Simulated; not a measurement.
# P2, r2SCANh: a self-consistent calculation at fixed positions

Program: an electronic-structure code (development build), plane waves with its own PAW datasets. The system is an isolated atom, molecule or cluster in a periodic box.

## Input

Lengths are in Å, energies in eV and positions fractional. Keys for the starting density, mixing and convergence are left out.

```yaml
crystal:
  lattice:
    - [13.120347, 0.0, 0.0]
    - [0.0, 13.120347, 0.0]
    - [0.0, 0.0, 13.120347]
  atoms:
    - { symbol: P, position: [0.5, 0.5, 0.418533041], spin: 1.0 }
    - { symbol: P, position: [0.5, 0.5, 0.581466959], spin: 1.0 }
kpoints:
  mp_grid: { grid: [1, 1, 1], shift: [0, 0, 0] }
magnetization:
  spin_polarized: true
scf:
  occupations: { method: fermi_dirac }
hamiltonian:
  pseudopotentials: { kind: paw }
  xc: r2scanh
basis:
  ecutwfc: 500
```

## Result

- Free energy: -1515.3715 eV per cell, -757.6858 eV per atom (its zero depends on the PAW datasets)
- Energy extrapolated to zero smearing: -1515.3715 eV per cell
- Valence electrons: 10
- k-points at the start of the run: 1
- Spin: collinear
- Total spin moment of the cell: about 0.0 μB

Electrons near each atom are the smooth valence density's integral over a sphere (radii in Å: P 1.39). The spheres may overlap, only waves up to 11 Å⁻¹ are summed, and the values aren't ionic charges. The spin moments are the program's own, from other spheres that don't overlap.

| Atom | Electrons | Spin moment, μB |
|---|---|---|
| P 1 | 4.12 | 0.29 |
| P 2 | 4.12 | -0.29 |

Long-wave Fourier components of the smooth valence density, as its integral over the cell times exp(-iG·r), in electrons:

| h k l | d, Å | Re | Im |
|---|---|---|---|
| 0 0 1 | 13.120 | -8.27 | 0.00 |
| 0 1 0 | 13.120 | -9.43 | 0.00 |
| 1 0 0 | 13.120 | -9.43 | 0.00 |
| 0 1 1 | 9.277 | 7.80 | 0.00 |
| 0 1 -1 | 9.277 | 7.80 | 0.00 |
| 1 0 1 | 9.277 | 7.80 | 0.00 |
| 1 0 -1 | 9.277 | 7.80 | 0.00 |
| 1 1 0 | 9.277 | 8.90 | 0.00 |
| 1 -1 0 | 9.277 | 8.90 | 0.00 |
| 1 1 1 | 7.575 | -7.36 | 0.00 |
| 1 1 -1 | 7.575 | -7.36 | 0.00 |
| 1 -1 1 | 7.575 | -7.36 | 0.00 |
| 1 -1 -1 | 7.575 | -7.36 | 0.00 |
| 0 0 2 | 6.560 | 4.26 | 0.00 |

This state isn't known to be the ground state.
